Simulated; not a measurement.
# S6Ag2Cl2Bi4, LDA: a self-consistent calculation at fixed positions

Program: an electronic-structure code (development build), plane waves with its own PAW datasets. The cell is disordered. It was generated, and needn't be a real material.

## Input

Lengths are in Å, energies in eV and positions fractional. Keys for the starting density, mixing and convergence are left out.

```yaml
crystal:
  lattice:
    - [7.602083, 0.200194, -1.298379]
    - [0.347923, 5.879962, 0.682351]
    - [-0.06513, 0.140501, 7.901269]
  atoms:
    - { symbol: S, position: [0.122777, 0.862443, 0.683485] }
    - { symbol: S, position: [0.875059, 0.134462, 0.823148] }
    - { symbol: Ag, position: [0.772561, 0.61626, 0.219124] }
    - { symbol: Ag, position: [0.074891, 0.538282, 0.988932] }
    - { symbol: S, position: [0.079497, 0.423349, 0.585455] }
    - { symbol: S, position: [0.749283, 0.59228, 0.591518] }
    - { symbol: S, position: [0.863195, 0.084976, 0.432944] }
    - { symbol: S, position: [0.511798, 0.566794, 0.802773] }
    - { symbol: Cl, position: [0.272674, 0.168827, 0.867412] }
    - { symbol: Cl, position: [0.402831, 0.769698, 0.052212] }
    - { symbol: Bi, position: [0.539306, 0.030701, 0.603471] }
    - { symbol: Bi, position: [0.632527, 0.152728, 0.079672] }
    - { symbol: Bi, position: [0.181816, 0.064007, 0.263756] }
    - { symbol: Bi, position: [0.378718, 0.545793, 0.405703] }
kpoints:
  mp_grid: { grid: [3, 3, 3], shift: [0.5, 0.0, 0.0] }
magnetization:
  spin_polarized: false
scf:
  occupations: { method: fermi_dirac, width: 0.0589 }
  lower_state_search: "off"
hamiltonian:
  pseudopotentials: { kind: paw }
  xc: lda
basis:
  ecutwfc: 420
```

## Result

- Free energy: -70558.3814 eV per cell, -5039.8844 eV per atom (its zero depends on the PAW datasets)
- Energy extrapolated to zero smearing: -70558.3316 eV per cell
- Valence electrons: 148
- k-points at the start of the run: 14
- Spin: not polarised

Electrons near each atom are the smooth valence density's integral over a sphere (radii in Å: S 1.32, Ag 1.40, Cl 1.28, Bi 1.40). The spheres may overlap, only waves up to 11 Å⁻¹ are summed, and the values aren't ionic charges.

| Atom | Electrons |
|---|---|
| S 1 | 4.89 |
| S 2 | 4.94 |
| Ag 3 | 17.80 |
| Ag 4 | 17.77 |
| S 5 | 4.92 |
| S 6 | 4.95 |
| S 7 | 4.98 |
| S 8 | 4.98 |
| Cl 9 | 6.13 |
| Cl 10 | 6.14 |
| Bi 11 | 12.60 |
| Bi 12 | 12.60 |
| Bi 13 | 12.63 |
| Bi 14 | 12.64 |

Long-wave Fourier components of the smooth valence density, as its integral over the cell times exp(-iG·r), in electrons:

| h k l | d, Å | Re | Im |
|---|---|---|---|
| 0 0 1 | 7.696 | 8.32 | -14.5 |
| 1 0 0 | 7.564 | -3.26 | -1.27 |
| 1 0 -1 | 5.981 | 5.17 | 0.98 |
| 0 1 0 | 5.854 | -9.04 | 2.26 |
| 0 1 1 | 5.026 | -2.01 | 6.16 |
| 1 0 1 | 4.953 | 17.8 | -1.55 |
| 1 1 0 | 4.844 | -14.3 | -0.90 |
| 1 -1 0 | 4.441 | -9.88 | -1.98 |
| 0 1 -1 | 4.362 | -15.1 | -8.58 |
| 1 -1 -1 | 4.276 | -7.03 | 8.62 |
| 1 1 1 | 4.103 | -21.7 | 5.67 |
| 1 1 -1 | 4.097 | 2.18 | 5.70 |
| 0 0 2 | 3.848 | 4.20 | -9.75 |
| 2 0 0 | 3.782 | -5.16 | -13.9 |

This state isn't known to be the ground state.
